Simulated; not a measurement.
# H6Er2O6, PBE: a self-consistent calculation at fixed positions

Program: an electronic-structure code (development build), plane waves with its own PAW datasets. The cell is a slab in vacuum. It was generated, and needn't be a real material.

## Input

Lengths are in Å, energies in eV and positions fractional. Keys for the starting density, mixing and convergence are left out.

```yaml
crystal:
  lattice:
    - [6.034694, 0.0, 0.0]
    - [0.101853, 3.433775, 0.0]
    - [0.0, 0.0, 21.06706675]
  atoms:
    - { symbol: H, position: [0.775907, 0.279525, 0.56099832] }
    - { symbol: H, position: [0.91899, 0.762573, 0.51751459] }
    - { symbol: H, position: [0.891832, 0.224062, 0.46093849] }
    - { symbol: H, position: [0.707603, 0.727159, 0.4433434] }
    - { symbol: H, position: [0.560728, 0.311209, 0.47645098] }
    - { symbol: H, position: [0.599247, 0.770526, 0.53244452] }
    - { symbol: Er, position: [0.220321, 0.27576, 0.58483151] }
    - { symbol: Er, position: [0.25941, 0.755522, 0.42343424] }
    - { symbol: O, position: [0.824565, 0.283711, 0.59652665] }
    - { symbol: O, position: [0.103982, 0.753829, 0.52140565] }
    - { symbol: O, position: [0.985703, 0.23953, 0.42153203] }
    - { symbol: O, position: [0.638781, 0.7528, 0.40347335] }
    - { symbol: O, position: [0.395365, 0.276795, 0.47909997] }
    - { symbol: O, position: [0.502349, 0.786003, 0.56972959] }
kpoints:
  mp_grid: { grid: [3, 5, 1], shift: [0.0, 0.5, 0.0] }
magnetization:
  spin_polarized: false
scf:
  occupations: { method: fermi_dirac }
  lower_state_search: "off"
hamiltonian:
  pseudopotentials: { kind: paw }
  xc: pbe
efield:
  axis: 3
  dipole_correction: true
basis:
  ecutwfc: 420
```

## Result

- Free energy: -27673.1476 eV per cell, -1976.6534 eV per atom (its zero depends on the PAW datasets)
- Energy extrapolated to zero smearing: -27672.5358 eV per cell
- Valence electrons: 86
- k-points at the start of the run: 8
- Spin: not polarised

Electrons near each atom are the smooth valence density's integral over a sphere (radii in Å: H 0.66, Er 1.40, O 0.95). The spheres may overlap, only waves up to 11 Å⁻¹ are summed, and the values aren't ionic charges.

| Atom | Electrons |
|---|---|
| H 1 | 1.62 |
| H 2 | 0.76 |
| H 3 | 0.97 |
| H 4 | 1.15 |
| H 5 | 0.96 |
| H 6 | 1.03 |
| Er 7 | 20.00 |
| Er 8 | 20.11 |
| O 9 | 5.91 |
| O 10 | 5.77 |
| O 11 | 5.76 |
| O 12 | 5.76 |
| O 13 | 5.86 |
| O 14 | 5.77 |

Long-wave Fourier components of the smooth valence density, as its integral over the cell times exp(-iG·r), in electrons:

| h k l | d, Å | Re | Im |
|---|---|---|---|
| 0 0 1 | 21.067 | -76.1 | 0.64 |
| 0 0 2 | 10.534 | 49.7 | -0.71 |
| 0 0 3 | 7.022 | -15.4 | -0.04 |
| 1 0 0 | 6.032 | 1.15 | -31.2 |
| 1 0 1 | 5.799 | -0.36 | 30.3 |
| 1 0 -1 | 5.799 | -1.32 | 26.3 |
| 0 0 4 | 5.267 | -16.2 | 1.40 |
| 1 0 2 | 5.234 | -0.40 | -23.2 |
| 1 0 -2 | 5.234 | 0.46 | -17.1 |
| 1 0 3 | 4.576 | 0.59 | 11.7 |
| 1 0 -3 | 4.576 | 1.35 | 5.96 |
| 0 0 5 | 4.213 | 36.8 | -2.80 |
| 1 0 4 | 3.967 | 0.02 | 1.29 |
| 1 0 -4 | 3.967 | -3.54 | 4.70 |

This state isn't known to be the ground state.
